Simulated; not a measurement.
# Mo2In4Sb4, a composed functional: a self-consistent calculation at fixed positions

Program: an electronic-structure code (development build), plane waves with its own PAW datasets. The cell is a known structure type with other elements put in, at an estimated volume. It was generated, and needn't be a real material.

## Input

Lengths are in Å, energies in eV and positions fractional. Keys for the starting density, mixing and convergence are left out.

```yaml
crystal:
  lattice:
    - [2.060352, 3.568634, 0.0]
    - [-2.060352, 3.568634, 0.0]
    - [0.0, 0.0, 17.925995]
  atoms:
    - { symbol: Mo, position: [0.0, 0.0, 0.5] }
    - { symbol: Mo, position: [0.0, 0.0, 0.0] }
    - { symbol: In, position: [0.6667, 0.6666, 0.32753] }
    - { symbol: In, position: [0.3334, 0.3333, 0.82753] }
    - { symbol: In, position: [0.6667, 0.6666, 0.17247] }
    - { symbol: In, position: [0.3333, 0.3333, 0.67247] }
    - { symbol: Sb, position: [0.3333, 0.3334, 0.39116] }
    - { symbol: Sb, position: [0.6666, 0.6667, 0.89116] }
    - { symbol: Sb, position: [0.3333, 0.3334, 0.10884] }
    - { symbol: Sb, position: [0.6667, 0.6667, 0.60884] }
kpoints:
  mp_grid: { grid: [5, 5, 1], shift: [0.0, 0.0, 0.5] }
magnetization:
  spin_polarized: false
scf:
  occupations: { method: fermi_dirac, width: 0.0742 }
  lower_state_search: "off"
hamiltonian:
  pseudopotentials: { kind: paw }
  xc: { exchange: r2scan, correlation: pbe }
basis:
  ecutwfc: 500
```

## Result

- Free energy: -58366.5326 eV per cell, -5836.6533 eV per atom (its zero depends on the PAW datasets)
- Energy extrapolated to zero smearing: -58366.4247 eV per cell
- Valence electrons: 140
- k-points at the start of the run: 9
- Spin: not polarised

Electrons near each atom are the smooth valence density's integral over a sphere (radii in Å: Mo 1.40, In 1.40, Sb 1.40). The spheres may overlap, only waves up to 11 Å⁻¹ are summed, and the values aren't ionic charges.

| Atom | Electrons |
|---|---|
| Mo 1 | 12.20 |
| Mo 2 | 12.20 |
| In 3 | 11.68 |
| In 4 | 11.68 |
| In 5 | 11.68 |
| In 6 | 11.68 |
| Sb 7 | 13.36 |
| Sb 8 | 13.36 |
| Sb 9 | 13.36 |
| Sb 10 | 13.36 |

Long-wave Fourier components of the smooth valence density, as its integral over the cell times exp(-iG·r), in electrons:

| h k l | d, Å | Re | Im |
|---|---|---|---|
| 0 0 2 | 8.963 | 10.1 | 0.00 |
| 0 0 4 | 4.481 | -36.0 | 0.00 |
| 0 1 0 | 3.569 | -19.7 | 0.00 |
| 1 0 0 | 3.569 | -19.7 | 0.00 |
| 1 1 0 | 3.569 | -19.7 | 0.00 |
| 0 1 1 | 3.500 | 4.21 | 0.02 |
| 0 1 -1 | 3.500 | -4.21 | -0.02 |
| 1 0 1 | 3.500 | 4.20 | -0.01 |
| 1 0 -1 | 3.500 | -4.21 | 0.01 |
| 1 1 1 | 3.500 | -4.20 | -0.01 |
| 1 1 -1 | 3.500 | 4.21 | 0.01 |
| 0 1 2 | 3.316 | 22.3 | 0.00 |
| 0 1 -2 | 3.316 | 22.3 | 0.00 |
| 1 0 2 | 3.316 | 22.3 | -0.01 |

This state isn't known to be the ground state.
